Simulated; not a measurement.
# Se4Cu2Mn2, PBE with spin-orbit coupling: a self-consistent calculation at fixed positions

Program: an electronic-structure code (development build), plane waves with its own PAW datasets. The cell is a known structure type with other elements put in, at an estimated volume. It was generated, and needn't be a real material.

## Input

Lengths are in Å, energies in eV and positions fractional. Keys for the starting density, mixing and convergence are left out.

```yaml
crystal:
  lattice:
    - [0.0, 5.530824, 0.0]
    - [5.530824, 0.0, 0.0]
    - [2.765412, 2.765412, -5.377217]
  atoms:
    - { symbol: Se, position: [0.375, 0.385, 0.75] }
    - { symbol: Se, position: [0.615, 0.125, 0.25] }
    - { symbol: Se, position: [0.875, 0.865, 0.75] }
    - { symbol: Se, position: [0.135, 0.625, 0.25] }
    - { symbol: Cu, position: [0.0, 0.0, 0.0], spin: 1, spin_axis: [0.41591, 0.41591, -0.80872] }
    - { symbol: Cu, position: [0.75, 0.25, 0.5], spin: 1, spin_axis: [0.41591, 0.41591, -0.80872] }
    - { symbol: Mn, position: [0.5, 0.5, 0.0], spin: 4.5, spin_axis: [0.41591, 0.41591, -0.80872] }
    - { symbol: Mn, position: [0.25, 0.75, 0.5], spin: 4.5, spin_axis: [0.41591, 0.41591, -0.80872] }
kpoints:
  mp_grid: { grid: [4, 4, 4], shift: [0.0, 0.0, 0.5] }
magnetization:
  noncollinear: true
  spin_orbit: true
scf:
  occupations: { method: cold, width: 0.0309 }
hamiltonian:
  pseudopotentials: { kind: paw_fr }
  xc: pbe
basis:
  ecutwfc: 420
```

## Result

- Free energy: -42928.0461 eV per cell, -5366.0058 eV per atom (its zero depends on the PAW datasets)
- Energy extrapolated to zero smearing: -42928.0460 eV per cell
- Valence electrons: 132
- k-points at the start of the run: 32
- Spin: spinor wavefunctions
- Total spin moment of the cell: about (5.6, 5.6, 0.4) μB

Electrons near each atom are the smooth valence density's integral over a sphere (radii in Å: Se 1.40, Cu 1.40, Mn 1.40). The spheres may overlap, only waves up to 11 Å⁻¹ are summed, and the values aren't ionic charges. The spin moments are the program's own, under a smooth weight round each atom that overlaps its neighbours', so an atom can show some of a neighbour's spin and they needn't add up to the total.

| Atom | Electrons | Spin moment (x, y, z), μB |
|---|---|---|
| Se 1 | 15.27 | 0.05, 0.05, 0.00 |
| Se 2 | 15.27 | 0.05, 0.05, 0.00 |
| Se 3 | 15.27 | 0.05, 0.05, 0.00 |
| Se 4 | 15.27 | 0.05, 0.05, 0.00 |
| Cu 5 | 18.62 | 0.00, 0.00, 0.00 |
| Cu 6 | 18.62 | 0.00, 0.00, 0.00 |
| Mn 7 | 14.54 | 2.12, 2.67, 0.17 |
| Mn 8 | 14.54 | 2.67, 2.12, 0.17 |

Long-wave Fourier components of the smooth valence density, as its integral over the cell times exp(-iG·r), in electrons:

| h k l | d, Å | Re | Im |
|---|---|---|---|
| 0 1 0 | 4.918 | 3.02 | -3.02 |
| 0 1 1 | 4.918 | 3.02 | 3.02 |
| 1 0 0 | 4.918 | 3.02 | 3.02 |
| 1 0 1 | 4.918 | 3.02 | -3.02 |
| 1 1 0 | 3.163 | 51.0 | 44.9 |
| 1 1 2 | 3.163 | 51.0 | -44.9 |
| 1 -1 1 | 3.163 | 51.0 | 44.9 |
| 1 -1 -1 | 3.163 | 51.0 | -44.9 |
| 0 1 2 | 3.008 | 5.20 | -5.20 |
| 0 1 -1 | 3.008 | 5.20 | 5.20 |
| 1 0 2 | 3.008 | 5.20 | 5.20 |
| 1 0 -1 | 3.008 | 5.20 | -5.20 |
| 0 2 1 | 2.765 | 6.62 | 0.00 |
| 2 0 1 | 2.765 | 6.62 | 0.00 |

This state isn't known to be the ground state.
